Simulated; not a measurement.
# Ni4O8H8, a composed functional: a self-consistent calculation at fixed positions

Program: an electronic-structure code (development build), plane waves with its own PAW datasets. The cell is a crystal's, with a point defect. It was generated, and needn't be a real material.

## Input

Lengths are in Å, energies in eV and positions fractional. Keys for the starting density, mixing and convergence are left out.

```yaml
crystal:
  lattice:
    - [6.494208, -0.228384, 0.094674]
    - [-3.444891, 5.697085, 0.008825]
    - [0.069731, 0.047765, 4.432421]
  atoms:
    - { symbol: Ni, position: [0.014008, 0.022171, 0.975611] }
    - { symbol: Ni, position: [0.001805, 0.488958, 0.002529] }
    - { symbol: Ni, position: [0.501592, 0.007867, 0.993013] }
    - { symbol: Ni, position: [0.510374, 0.507924, 0.985941] }
    - { symbol: O, position: [0.167534, 0.342988, 0.204653] }
    - { symbol: O, position: [0.170404, 0.836213, 0.210579] }
    - { symbol: H, position: [0.679081, 0.333253, 0.205287] }
    - { symbol: O, position: [0.656508, 0.842964, 0.217327] }
    - { symbol: O, position: [0.327438, 0.168003, 0.784905] }
    - { symbol: O, position: [0.332532, 0.66369, 0.794321] }
    - { symbol: O, position: [0.837297, 0.160315, 0.793151] }
    - { symbol: O, position: [0.831417, 0.676267, 0.784492] }
    - { symbol: H, position: [0.157655, 0.312582, 0.462654] }
    - { symbol: H, position: [0.186613, 0.839697, 0.438304] }
    - { symbol: H, position: [0.664342, 0.335351, 0.437239] }
    - { symbol: H, position: [0.661348, 0.833655, 0.449814] }
    - { symbol: H, position: [0.323857, 0.169221, 0.559899] }
    - { symbol: O, position: [0.338985, 0.670848, 0.558761] }
    - { symbol: H, position: [0.836482, 0.171783, 0.54433] }
    - { symbol: H, position: [0.820347, 0.656299, 0.562459] }
kpoints:
  mp_grid: { grid: [4, 3, 4], shift: [0.5, 0.5, 0.5] }
magnetization:
  spin_polarized: false
scf:
  occupations: { method: cold, width: 0.0153 }
  lower_state_search: "off"
hamiltonian:
  pseudopotentials: { kind: paw }
  xc: { exchange: rpbe, correlation: lda }
basis:
  ecutwfc: 420
```

## Result

- Free energy: -28233.4988 eV per cell, -1411.6749 eV per atom (its zero depends on the PAW datasets)
- Energy extrapolated to zero smearing: -28233.4990 eV per cell
- Valence electrons: 128
- k-points at the start of the run: 24
- Spin: not polarised

Electrons near each atom are the smooth valence density's integral over a sphere (radii in Å: Ni 1.38, O 0.95, H 0.66). The spheres may overlap, only waves up to 11 Å⁻¹ are summed, and the values aren't ionic charges.

| Atom | Electrons |
|---|---|
| Ni 1 | 17.81 |
| Ni 2 | 17.60 |
| Ni 3 | 17.64 |
| Ni 4 | 17.66 |
| O 5 | 5.72 |
| O 6 | 5.80 |
| H 7 | 0.66 |
| O 8 | 5.78 |
| O 9 | 5.86 |
| O 10 | 6.79 |
| O 11 | 5.77 |
| O 12 | 5.83 |
| H 13 | 0.73 |
| H 14 | 0.96 |
| H 15 | 0.62 |
| H 16 | 0.93 |
| H 17 | 0.99 |
| O 18 | 6.75 |
| H 19 | 0.78 |
| H 20 | 1.01 |

Long-wave Fourier components of the smooth valence density, as its integral over the cell times exp(-iG·r), in electrons:

| h k l | d, Å | Re | Im |
|---|---|---|---|
| 1 -1 0 | 5.783 | 0.14 | 10.3 |
| 0 1 0 | 5.571 | 0.54 | 4.63 |
| 1 0 0 | 5.436 | -0.33 | -8.51 |
| 0 0 1 | 4.430 | 61.7 | 9.75 |
| 1 -1 1 | 3.545 | 4.37 | 1.65 |
| 0 1 1 | 3.506 | 4.54 | -6.27 |
| 1 0 1 | 3.499 | 0.32 | -0.38 |
| 1 -1 -1 | 3.489 | -0.51 | -3.10 |
| 0 1 -1 | 3.430 | -0.61 | -4.82 |
| 1 0 -1 | 3.373 | 4.89 | 3.41 |
| 1 -2 0 | 3.326 | -0.43 | -0.69 |
| 2 -1 0 | 3.240 | 0.10 | 1.96 |
| 1 1 0 | 3.128 | -0.46 | -4.98 |
| 2 -2 0 | 2.891 | 33.0 | -7.18 |

This state isn't known to be the ground state.
